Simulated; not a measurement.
# LiZn15S16, PBE: a self-consistent calculation at fixed positions

Program: an electronic-structure code (development build), plane waves with its own PAW datasets. The cell is a crystal's, with a point defect. It was generated, and needn't be a real material.

## Input

Lengths are in Å, energies in eV and positions fractional. Keys for the starting density, mixing and convergence are left out.

```yaml
crystal:
  lattice:
    - [-5.41113525, 5.41113525, 5.41113525]
    - [5.41113525, -5.41113525, 5.41113525]
    - [5.41113525, 5.41113525, -5.41113525]
  atoms:
    - { symbol: Li, position: [0.0, 0.0, 0.0] }
    - { symbol: Zn, position: [0.0, 0.25, 0.75] }
    - { symbol: Zn, position: [0.0, 0.5, 0.5] }
    - { symbol: Zn, position: [0.0, 0.75, 0.25] }
    - { symbol: Zn, position: [0.25, 0.0, 0.75] }
    - { symbol: Zn, position: [0.25, 0.25, 0.5] }
    - { symbol: Zn, position: [0.25, 0.5, 0.25] }
    - { symbol: Zn, position: [0.25, 0.75, 0.0] }
    - { symbol: Zn, position: [0.5, 0.0, 0.5] }
    - { symbol: Zn, position: [0.5, 0.25, 0.25] }
    - { symbol: Zn, position: [0.5, 0.5, 0.0] }
    - { symbol: Zn, position: [0.5, 0.75, 0.75] }
    - { symbol: Zn, position: [0.75, 0.0, 0.25] }
    - { symbol: Zn, position: [0.75, 0.25, 0.0] }
    - { symbol: Zn, position: [0.75, 0.5, 0.75] }
    - { symbol: Zn, position: [0.75, 0.75, 0.5] }
    - { symbol: S, position: [0.25, 0.25, 0.25], spin: 0.25 }
    - { symbol: S, position: [0.25, 0.5, 0.0] }
    - { symbol: S, position: [0.25, 0.75, 0.75] }
    - { symbol: S, position: [0.25, 0.0, 0.5] }
    - { symbol: S, position: [0.5, 0.25, 0.0] }
    - { symbol: S, position: [0.5, 0.5, 0.75] }
    - { symbol: S, position: [0.5, 0.75, 0.5] }
    - { symbol: S, position: [0.5, 0.0, 0.25] }
    - { symbol: S, position: [0.75, 0.25, 0.75] }
    - { symbol: S, position: [0.75, 0.5, 0.5] }
    - { symbol: S, position: [0.75, 0.75, 0.25] }
    - { symbol: S, position: [0.75, 0.0, 0.0], spin: 0.25 }
    - { symbol: S, position: [0.0, 0.25, 0.5] }
    - { symbol: S, position: [0.0, 0.5, 0.25] }
    - { symbol: S, position: [0.0, 0.75, 0.0], spin: 0.25 }
    - { symbol: S, position: [0.0, 0.0, 0.75], spin: 0.25 }
kpoints:
  mp_grid: { grid: [3, 3, 3], shift: [0.0, 0.0, 0.0] }
magnetization:
  spin_polarized: true
scf:
  occupations: { method: fermi_dirac }
hamiltonian:
  pseudopotentials: { kind: paw }
  xc: pbe
basis:
  ecutwfc: 420
```

## Result

- Free energy: -64448.9671 eV per cell, -2014.0302 eV per atom (its zero depends on the PAW datasets)
- Energy extrapolated to zero smearing: -64448.8809 eV per cell
- Valence electrons: 279
- k-points at the start of the run: 4
- Spin: collinear, with every site's spin moment under 0.01 μB

Electrons near each atom are the smooth valence density's integral over a sphere (radii in Å: Li 1.40, Zn 1.40, S 1.32). The spheres may overlap, only waves up to 11 Å⁻¹ are summed, and the values aren't ionic charges.

| Atom | Electrons |
|---|---|
| Li 1 | 3.13 |
| Zn 2 | 11.45 |
| Zn 3 | 11.45 |
| Zn 4 | 11.45 |
| Zn 5 | 11.45 |
| Zn 6 | 11.45 |
| Zn 7 | 11.45 |
| Zn 8 | 11.45 |
| Zn 9 | 11.45 |
| Zn 10 | 11.45 |
| Zn 11 | 11.45 |
| Zn 12 | 11.45 |
| Zn 13 | 11.45 |
| Zn 14 | 11.45 |
| Zn 15 | 11.45 |
| Zn 16 | 11.45 |
| S 17 | 5.40 |
| S 18 | 5.45 |
| S 19 | 5.45 |
| S 20 | 5.45 |
| S 21 | 5.45 |
| S 22 | 5.45 |
| S 23 | 5.45 |
| S 24 | 5.45 |
| S 25 | 5.45 |
| S 26 | 5.45 |
| S 27 | 5.45 |
| S 28 | 5.40 |
| S 29 | 5.45 |
| S 30 | 5.45 |
| S 31 | 5.40 |
| S 32 | 5.40 |

Long-wave Fourier components of the smooth valence density, as its integral over the cell times exp(-iG·r), in electrons:

| h k l | d, Å | Re | Im |
|---|---|---|---|
| 1 0 -1 | 7.652 | -8.39 | 0.00 |
| 1 -1 0 | 7.652 | -8.39 | 0.00 |
| 0 0 1 | 7.652 | -8.39 | 0.00 |
| 0 1 0 | 7.652 | -8.39 | 0.00 |
| 0 1 -1 | 7.652 | -8.39 | 0.00 |
| 1 0 0 | 7.652 | -8.39 | 0.00 |
| 1 1 -1 | 5.411 | -8.03 | 0.00 |
| 1 -1 1 | 5.411 | -8.03 | 0.00 |
| 1 -1 -1 | 5.411 | -8.03 | 0.00 |
| 2 -1 -1 | 4.418 | -7.60 | -0.10 |
| 0 2 -1 | 4.418 | -7.60 | -0.10 |
| 1 1 -2 | 4.418 | -7.60 | 0.10 |
| 2 0 -1 | 4.418 | -7.60 | -0.10 |
| 2 -1 0 | 4.418 | -7.60 | -0.10 |

This state isn't known to be the ground state.
